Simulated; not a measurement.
# Er2Se4Na2, PBE: a self-consistent calculation at fixed positions

Program: an electronic-structure code (development build), plane waves with its own PAW datasets. The cell is a known structure type with other elements put in, at an estimated volume. It was generated, and needn't be a real material.

## Input

Lengths are in Å, energies in eV and positions fractional. Keys for the starting density, mixing and convergence are left out.

```yaml
crystal:
  lattice:
    - [2.01716669, 1.16461206, 6.80317295]
    - [-2.0171657, 3.49383617, 0.0]
    - [6.05149809, -1.16461206, -6.80317295]
  atoms:
    - { symbol: Er, position: [0.0, 0.0, 0.0], spin: 3.0 }
    - { symbol: Er, position: [0.5, 0.0, 0.5], spin: -3.0 }
    - { symbol: Se, position: [0.01446, 0.74277, 0.24277] }
    - { symbol: Se, position: [0.51446, 0.74277, 0.74277] }
    - { symbol: Se, position: [0.48554, 0.25723, 0.25723] }
    - { symbol: Se, position: [0.98554, 0.25723, 0.75723] }
    - { symbol: Na, position: [0.0, 0.5, 0.5] }
    - { symbol: Na, position: [0.5, 0.5, 0.0] }
kpoints:
  mp_grid: { grid: [3, 5, 3], shift: [0.0, 0.0, 0.5] }
magnetization:
  spin_polarized: true
scf:
  occupations: { method: fermi_dirac }
hamiltonian:
  pseudopotentials: { kind: paw }
  xc: pbe
basis:
  ecutwfc: 420
```

## Result

- Free energy: -49036.3040 eV per cell, -6129.5380 eV per atom (its zero depends on the PAW datasets)
- Energy extrapolated to zero smearing: -49036.2484 eV per cell
- Valence electrons: 126
- k-points at the start of the run: 23
- Spin: collinear
- Total spin moment of the cell: about 0.0 μB

Electrons near each atom are the smooth valence density's integral over a sphere (radii in Å: Er 1.40, Se 1.40, Na 1.40). The spheres may overlap, only waves up to 11 Å⁻¹ are summed, and the values aren't ionic charges. The spin moments are the program's own, from other spheres that don't overlap.

| Atom | Electrons | Spin moment, μB |
|---|---|---|
| Er 1 | 19.89 | 2.74 |
| Er 2 | 19.89 | -2.74 |
| Se 3 | 15.16 | 0.02 |
| Se 4 | 15.16 | -0.02 |
| Se 5 | 15.16 | -0.02 |
| Se 6 | 15.16 | 0.02 |
| Na 7 | 8.24 | 0.00 |
| Na 8 | 8.24 | 0.00 |

Long-wave Fourier components of the smooth valence density, as its integral over the cell times exp(-iG·r), in electrons:

| h k l | d, Å | Re | Im |
|---|---|---|---|
| 1 0 -1 | 6.803 | 31.1 | 0.00 |
| 0 1 0 | 3.444 | 15.1 | 0.00 |
| 0 1 -2 | 3.444 | 15.1 | 0.00 |
| 1 0 1 | 3.444 | 15.1 | 0.00 |
| 2 0 -2 | 3.402 | -0.45 | 0.00 |
| 1 -1 1 | 3.305 | -1.94 | 0.00 |
| 1 1 -1 | 3.305 | -1.94 | 0.00 |
| 0 0 2 | 3.305 | -1.93 | 0.00 |
| 1 1 -3 | 2.883 | 83.1 | 0.00 |
| 1 -1 -1 | 2.883 | 83.1 | 0.00 |
| 2 0 0 | 2.883 | 83.1 | 0.00 |
| 2 1 -2 | 2.654 | 4.78 | 0.00 |
| 2 -1 0 | 2.654 | 4.81 | 0.00 |
| 1 0 -3 | 2.654 | 4.81 | 0.00 |

This state isn't known to be the ground state. An open f shell has many self-consistent states, and a run often ends in a higher one.
